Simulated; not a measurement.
# YCl6LiCs2, PBE: a self-consistent calculation at fixed positions

Program: an electronic-structure code (development build), plane waves with its own PAW datasets. The cell is a slab in vacuum. It was generated, and needn't be a real material.

## Input

Lengths are in Å, energies in eV and positions fractional. Keys for the starting density, mixing and convergence are left out.

```yaml
crystal:
  lattice:
    - [7.400849, 0.0, 0.0]
    - [3.707349, -6.409476, 0.0]
    - [0.0, 0.0, 15.356564]
  atoms:
    - { symbol: "Y", position: [0.28882, 0.319522, 0.342854] }
    - { symbol: Cl, position: [0.278659, 0.797233, 0.047701] }
    - { symbol: Cl, position: [0.803861, 0.280845, 0.047096] }
    - { symbol: Cl, position: [0.957971, 0.467913, 0.245423] }
    - { symbol: Cl, position: [0.460788, 0.950312, 0.246782] }
    - { symbol: Cl, position: [0.458839, 0.471649, 0.239881] }
    - { symbol: Cl, position: [0.788772, 0.800332, 0.044486] }
    - { symbol: Li, position: [0.613505, 0.625901, 0.142883] }
    - { symbol: Cs, position: [0.315133, 0.282274, 0.047374] }
    - { symbol: Cs, position: [0.960587, 0.959648, 0.249886] }
kpoints:
  mp_grid: { grid: [3, 3, 1], shift: [0.0, 0.0, 0.0] }
magnetization:
  spin_polarized: false
scf:
  occupations: { method: fermi_dirac }
  lower_state_search: "off"
hamiltonian:
  pseudopotentials: { kind: paw }
  xc: pbe
basis:
  ecutwfc: 420
```

## Result

- Free energy: -21885.7091 eV per cell, -2188.5709 eV per atom (its zero depends on the PAW datasets)
- Energy extrapolated to zero smearing: -21885.5812 eV per cell
- Valence electrons: 74
- k-points at the start of the run: 5
- Spin: not polarised

Electrons near each atom are the smooth valence density's integral over a sphere (radii in Å: Y 1.40, Cl 1.28, Li 1.40, Cs 1.40). The spheres may overlap, only waves up to 11 Å⁻¹ are summed, and the values aren't ionic charges.

| Atom | Electrons |
|---|---|
| Y 1 | 8.70 |
| Cl 2 | 6.10 |
| Cl 3 | 6.10 |
| Cl 4 | 6.19 |
| Cl 5 | 6.17 |
| Cl 6 | 6.20 |
| Cl 7 | 6.09 |
| Li 8 | 2.54 |
| Cs 9 | 6.68 |
| Cs 10 | 6.67 |

Long-wave Fourier components of the smooth valence density, as its integral over the cell times exp(-iG·r), in electrons:

| h k l | d, Å | Re | Im |
|---|---|---|---|
| 0 0 1 | 15.357 | 25.2 | -48.3 |
| 0 0 2 | 7.678 | -8.37 | -10.4 |
| 1 1 0 | 6.412 | -5.69 | 3.95 |
| 0 1 0 | 6.410 | -3.88 | -5.59 |
| 1 0 0 | 6.406 | -3.62 | -6.98 |
| 1 1 1 | 5.917 | 6.59 | 1.28 |
| 1 1 -1 | 5.917 | 1.37 | -7.92 |
| 0 1 1 | 5.915 | -2.45 | 8.22 |
| 0 1 -1 | 5.915 | 5.86 | 0.79 |
| 1 0 1 | 5.912 | -6.15 | 7.91 |
| 1 0 -1 | 5.912 | 5.26 | 2.40 |
| 0 0 3 | 5.119 | 18.6 | 2.69 |
| 1 1 2 | 4.922 | -3.82 | -6.49 |
| 1 1 -2 | 4.922 | 8.28 | 5.72 |

This state isn't known to be the ground state.
